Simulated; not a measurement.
# O12Tb4H12, PBE: a self-consistent calculation at fixed positions

Program: an electronic-structure code (development build), plane waves with its own PAW datasets. The cell is a slab in vacuum. It was generated, and needn't be a real material.

## Input

Lengths are in Å, energies in eV and positions fractional. Keys for the starting density, mixing and convergence are left out.

```yaml
crystal:
  lattice:
    - [3.718029, 0.0, 0.0]
    - [0.231336, -6.559569, 0.0]
    - [0.0, 0.0, 27.12222147]
  atoms:
    - { symbol: O, position: [0.251753, 0.758002, 0.36207047] }
    - { symbol: O, position: [0.269, 0.22344, 0.56629268] }
    - { symbol: O, position: [0.764751, 0.100419, 0.37660514] }
    - { symbol: O, position: [0.772781, 0.572206, 0.58346525] }
    - { symbol: O, position: [0.251878, 0.359315, 0.31339616] }
    - { symbol: O, position: [0.278787, 0.823017, 0.51877112] }
    - { symbol: O, position: [0.76919, 0.7138, 0.43864172] }
    - { symbol: O, position: [0.79149, 0.182562, 0.64204849] }
    - { symbol: O, position: [0.261293, 0.372468, 0.42084038] }
    - { symbol: O, position: [0.285288, 0.839001, 0.62555627] }
    - { symbol: O, position: [0.769383, 0.110522, 0.48230959] }
    - { symbol: O, position: [0.79171, 0.596521, 0.68660384] }
    - { symbol: Tb, position: [0.257318, 0.975719, 0.43287223] }
    - { symbol: Tb, position: [0.268019, 0.444609, 0.63683818] }
    - { symbol: Tb, position: [0.748417, 0.486829, 0.36518651] }
    - { symbol: Tb, position: [0.769561, 0.963138, 0.56805046] }
    - { symbol: H, position: [0.258751, 0.794142, 0.32658158] }
    - { symbol: H, position: [0.265528, 0.261116, 0.53006367] }
    - { symbol: H, position: [0.744419, 0.003921, 0.35336015] }
    - { symbol: H, position: [0.781799, 0.470396, 0.55577054] }
    - { symbol: H, position: [0.251267, 0.204667, 0.32405912] }
    - { symbol: H, position: [0.266299, 0.676164, 0.52818881] }
    - { symbol: H, position: [0.76254, 0.682076, 0.47230324] }
    - { symbol: H, position: [0.776579, 0.149377, 0.67532603] }
    - { symbol: H, position: [0.265149, 0.478462, 0.44374151] }
    - { symbol: H, position: [0.27975, 0.945363, 0.64924828] }
    - { symbol: H, position: [0.769498, 0.263811, 0.47344699] }
    - { symbol: H, position: [0.7829, 0.737029, 0.67790007] }
kpoints:
  mp_grid: { grid: [5, 3, 1], shift: [0.0, 0.0, 0.0] }
magnetization:
  spin_polarized: false
scf:
  occupations: { method: fermi_dirac }
  lower_state_search: "off"
hamiltonian:
  pseudopotentials: { kind: paw }
  xc: pbe
efield:
  axis: 3
  dipole_correction: true
  amplitude: 0.072
basis:
  ecutwfc: 420
```

## Result

- Free energy: -46771.6193 eV per cell, -1670.4150 eV per atom (its zero depends on the PAW datasets)
- Energy extrapolated to zero smearing: -46769.9558 eV per cell
- Valence electrons: 160
- k-points at the start of the run: 8
- Spin: not polarised

Electrons near each atom are the smooth valence density's integral over a sphere (radii in Å: O 0.95, Tb 1.40, H 0.66). The spheres may overlap, only waves up to 11 Å⁻¹ are summed, and the values aren't ionic charges.

| Atom | Electrons |
|---|---|
| O 1 | 5.80 |
| O 2 | 5.79 |
| O 3 | 5.88 |
| O 4 | 5.77 |
| O 5 | 5.69 |
| O 6 | 5.80 |
| O 7 | 5.85 |
| O 8 | 5.86 |
| O 9 | 5.84 |
| O 10 | 5.82 |
| O 11 | 5.77 |
| O 12 | 5.78 |
| Tb 13 | 16.67 |
| Tb 14 | 16.66 |
| Tb 15 | 16.65 |
| Tb 16 | 16.66 |
| H 17 | 1.00 |
| H 18 | 0.95 |
| H 19 | 1.26 |
| H 20 | 0.97 |
| H 21 | 0.86 |
| H 22 | 0.98 |
| H 23 | 1.15 |
| H 24 | 1.16 |
| H 25 | 1.16 |
| H 26 | 1.12 |
| H 27 | 0.90 |
| H 28 | 1.10 |

Long-wave Fourier components of the smooth valence density, as its integral over the cell times exp(-iG·r), in electrons:

| h k l | d, Å | Re | Im |
|---|---|---|---|
| 0 0 1 | 27.122 | -122 | 0.79 |
| 0 0 2 | 13.561 | 37.1 | -0.52 |
| 0 0 3 | 9.041 | 34.1 | -0.77 |
| 0 0 4 | 6.781 | -54.0 | 1.94 |
| 0 1 0 | 6.560 | -0.28 | -0.09 |
| 0 1 1 | 6.376 | -12.4 | -2.03 |
| 0 1 -1 | 6.376 | -7.65 | -2.00 |
| 0 1 2 | 5.905 | 29.4 | 5.54 |
| 0 1 -2 | 5.905 | 29.7 | 6.67 |
| 0 0 5 | 5.424 | 32.5 | -1.93 |
| 0 1 3 | 5.309 | -32.4 | -6.67 |
| 0 1 -3 | 5.309 | -41.0 | -9.10 |
| 0 1 4 | 4.715 | 19.2 | 4.32 |
| 0 1 -4 | 4.715 | 25.3 | 6.12 |

This state isn't known to be the ground state.
